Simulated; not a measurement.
# Lu2Si2Au2, a composed functional: a self-consistent calculation at fixed positions

Program: an electronic-structure code (development build), plane waves with its own PAW datasets. The cell is strained, with displaced atoms. It was generated, and needn't be a real material.

## Input

Lengths are in Å, energies in eV and positions fractional. Keys for the starting density, mixing and convergence are left out.

```yaml
crystal:
  lattice:
    - [2.172931, 3.718952, -0.053871]
    - [-2.147765, 3.704423, 0.023772]
    - [-0.130122, -0.029123, 6.821068]
  atoms:
    - { symbol: Lu, position: [0.992846, 0.998147, 0.999257] }
    - { symbol: Lu, position: [0.994101, 0.018075, 0.499142] }
    - { symbol: Si, position: [0.3462, 0.32045, 0.298799] }
    - { symbol: Si, position: [0.328351, 0.328422, 0.700363] }
    - { symbol: Au, position: [0.660269, 0.66254, 0.214149] }
    - { symbol: Au, position: [0.652439, 0.678951, 0.769412] }
kpoints:
  mp_grid: { grid: [3, 3, 2], shift: [0, 0, 0] }
magnetization:
  spin_polarized: false
scf:
  occupations: { method: fermi_dirac }
hamiltonian:
  pseudopotentials: { kind: paw }
  xc: { preset: r2scan0, exx: 0.313 }
basis:
  ecutwfc: 500
```

## Result

The hybrid ran on the mesh above. Its free energy and density were then corrected to a 5×5×3 mesh, by adding the change that an r2SCAN run showed between the two meshes.

- Free energy: -57077.9410 eV per cell, -9512.9902 eV per atom (its zero depends on the PAW datasets)
- Valence electrons: 96
- k-points at the start of the run: 10
- Spin: not polarised

Electrons near each atom are the smooth valence density's integral over a sphere (radii in Å: Lu 1.40, Si 1.40, Au 1.40). The spheres may overlap, only waves up to 11 Å⁻¹ are summed, and the values aren't ionic charges.

| Atom | Electrons |
|---|---|
| Lu 1 | 22.88 |
| Lu 2 | 23.00 |
| Si 3 | 3.55 |
| Si 4 | 3.58 |
| Au 5 | 18.19 |
| Au 6 | 18.21 |

Long-wave Fourier components of the smooth valence density, as the integral over the cell of the density times exp(-iG·r), in electrons:

| h k l | d, Å | Re | Im |
|---|---|---|---|
| 0 0 1 | 6.817 | 4.00 | 0.28 |
| 1 0 0 | 3.743 | 21.1 | 21.6 |
| 0 1 0 | 3.722 | 23.4 | 19.1 |
| 1 1 0 | 3.712 | 23.5 | -21.8 |
| 0 0 2 | 3.409 | 10.2 | -2.18 |
| 1 0 -1 | 3.333 | -2.23 | 5.13 |
| 0 1 1 | 3.306 | -2.54 | 7.86 |
| 1 1 -1 | 3.271 | -1.46 | -1.42 |
| 1 1 1 | 3.249 | -1.61 | -2.95 |
| 1 0 1 | 3.232 | -1.74 | 3.96 |
| 0 1 -1 | 3.229 | -0.80 | 5.82 |
| 1 0 -2 | 2.567 | 40.3 | -14.6 |
| 0 1 2 | 2.549 | 41.6 | -15.5 |
| 1 1 -2 | 2.521 | 41.3 | 14.1 |

This state isn't known to be the ground state.
